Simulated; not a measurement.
# Ba4Hg2, a composed functional: a self-consistent calculation at fixed positions

Program: an electronic-structure code (development build), plane waves with its own PAW datasets. The cell is strained, with displaced atoms. It was generated, and needn't be a real material.

## Input

Lengths are in Å, energies in eV and positions fractional. Keys for the starting density, mixing and convergence are left out.

```yaml
crystal:
  lattice:
    - [-0.007656, 8.557202, 0.000604]
    - [4.280937, -0.003828, 0.000525]
    - [2.137604, 2.136841, -7.734813]
  atoms:
    - { symbol: Ba, position: [0.191724, 0.383655, 0.243621] }
    - { symbol: Ba, position: [0.684057, 0.398221, 0.245792] }
    - { symbol: Ba, position: [0.311202, 0.630561, 0.735345] }
    - { symbol: Ba, position: [0.817618, 0.618929, 0.74223] }
    - { symbol: Hg, position: [0.989811, 0.018427, 0.995719] }
    - { symbol: Hg, position: [0.50456, 0.026316, 0.991804] }
kpoints:
  mp_grid: { grid: [1, 3, 2], shift: [0, 0, 0] }
magnetization:
  spin_polarized: false
scf:
  occupations: { method: fermi_dirac }
hamiltonian:
  pseudopotentials: { kind: paw }
  xc:
    exchange: pbe
    correlation: pbe
    exx: { coeff: 0.455, omega: 0.333 }
basis:
  ecutwfc: 420
```

## Result

The hybrid ran on the mesh above. Its free energy and density were then corrected to a 3×4×3 mesh, by adding the change that a PBE run showed between the two meshes.

- Free energy: -51474.3338 eV per cell, -8579.0556 eV per atom (its zero depends on the PAW datasets)
- Valence electrons: 80
- k-points at the start of the run: 4
- Spin: not polarised

Electrons near each atom are the smooth valence density's integral over a sphere (radii in Å: Ba 1.40, Hg 1.40). The spheres may overlap, only waves up to 11 Å⁻¹ are summed, and the values aren't ionic charges.

| Atom | Electrons |
|---|---|
| Ba 1 | 7.33 |
| Ba 2 | 7.33 |
| Ba 3 | 7.32 |
| Ba 4 | 7.33 |
| Hg 5 | 18.59 |
| Hg 6 | 18.59 |

Long-wave Fourier components of the smooth valence density, as its integral over the cell times exp(-iG·r), in electrons:

| h k l | d, Å | Re | Im |
|---|---|---|---|
| 1 0 0 | 8.248 | -0.09 | 1.46 |
| 0 0 1 | 7.735 | 36.6 | 1.42 |
| 1 0 1 | 6.585 | 0.03 | 2.08 |
| 1 0 -1 | 5.015 | 0.19 | 1.61 |
| 0 1 0 | 4.126 | 15.1 | -3.57 |
| 0 1 1 | 4.126 | 17.0 | -3.18 |
| 2 0 0 | 4.124 | 16.0 | 1.30 |
| 2 0 1 | 4.124 | 16.0 | 1.76 |
| 1 0 2 | 3.927 | -0.57 | 0.85 |
| 0 0 2 | 3.868 | 10.2 | 0.31 |
| 1 -1 0 | 3.802 | 0.04 | 0.23 |
| 1 1 1 | 3.797 | -0.14 | 1.83 |
| 1 -1 -1 | 3.591 | 0.01 | 1.89 |
| 1 1 0 | 3.587 | 0.21 | 1.70 |

This state isn't known to be the ground state.
